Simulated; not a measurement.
# F6TiRb2K, a composed functional: a self-consistent calculation at fixed positions

Program: an electronic-structure code (development build), plane waves with its own PAW datasets. The cell is a slab in vacuum. It was generated, and needn't be a real material.

## Input

Lengths are in Å, energies in eV and positions fractional. Keys for the starting density, mixing and convergence are left out.

```yaml
crystal:
  lattice:
    - [6.434088, 0.0, 0.0]
    - [0.125128, 9.246366, 0.0]
    - [0.0, 0.0, 19.04283876]
  atoms:
    - { symbol: F, position: [0.611307, 0.622858, 0.46173317] }
    - { symbol: F, position: [0.137665, 0.12508, 0.44776229] }
    - { symbol: F, position: [0.688603, 0.100007, 0.44636202] }
    - { symbol: F, position: [0.180808, 0.60802, 0.46604198] }
    - { symbol: F, position: [0.395865, 0.394773, 0.54898102] }
    - { symbol: F, position: [0.436634, 0.836253, 0.53549425] }
    - { symbol: Ti, position: [0.412369, 0.612811, 0.55363798] }
    - { symbol: Rb, position: [0.878448, 0.345127, 0.53912071] }
    - { symbol: Rb, position: [0.909542, 0.886569, 0.54469509] }
    - { symbol: K, position: [0.359902, 0.103837, 0.52942749] }
kpoints:
  mp_grid: { grid: [3, 2, 1], shift: [0.0, 0.0, 0.0] }
magnetization:
  spin_polarized: false
scf:
  occupations: { method: fermi_dirac, width: 0.0278 }
  lower_state_search: "off"
hamiltonian:
  pseudopotentials: { kind: paw }
  xc:
    exchange: { pbe: { weight: 1.0, kappa: 0.868, mu: 0.1516 } }
    correlation: lda
efield:
  axis: 3
  dipole_correction: true
basis:
  ecutwfc: 420
```

## Result

- Free energy: -15455.5457 eV per cell, -1545.5546 eV per atom (its zero depends on the PAW datasets)
- Energy extrapolated to zero smearing: -15455.5138 eV per cell
- Valence electrons: 81
- k-points at the start of the run: 4
- Spin: not polarised

Electrons near each atom are the smooth valence density's integral over a sphere (radii in Å: F 0.96, Ti 1.40, Rb 1.40, K 1.40). The spheres may overlap, only waves up to 11 Å⁻¹ are summed, and the values aren't ionic charges.

| Atom | Electrons |
|---|---|
| F 1 | 6.55 |
| F 2 | 6.62 |
| F 3 | 6.56 |
| F 4 | 6.55 |
| F 5 | 6.65 |
| F 6 | 6.65 |
| Ti 7 | 10.57 |
| Rb 8 | 7.42 |
| Rb 9 | 7.42 |
| K 10 | 8.01 |

Long-wave Fourier components of the smooth valence density, as the integral over the cell of the density times exp(-iG·r), in electrons:

| h k l | d, Å | Re | Im |
|---|---|---|---|
| 0 0 1 | 19.043 | -76.9 | 5.42 |
| 0 0 2 | 9.521 | 65.5 | -9.63 |
| 0 1 0 | 9.246 | -1.86 | 2.58 |
| 0 1 1 | 8.318 | -0.53 | -5.60 |
| 0 1 -1 | 8.318 | 3.99 | 0.54 |
| 0 1 2 | 6.633 | 2.47 | 7.77 |
| 0 1 -2 | 6.633 | -5.30 | -2.85 |
| 1 0 0 | 6.434 | -14.5 | -9.84 |
| 0 0 3 | 6.348 | -49.2 | 12.1 |
| 1 0 1 | 6.095 | 16.4 | 5.59 |
| 1 0 -1 | 6.095 | 11.3 | 13.4 |
| 1 0 2 | 5.331 | -16.7 | -1.26 |
| 1 0 -2 | 5.331 | -7.14 | -15.7 |
| 1 1 0 | 5.315 | 9.58 | -3.80 |

This state isn't known to be the ground state.
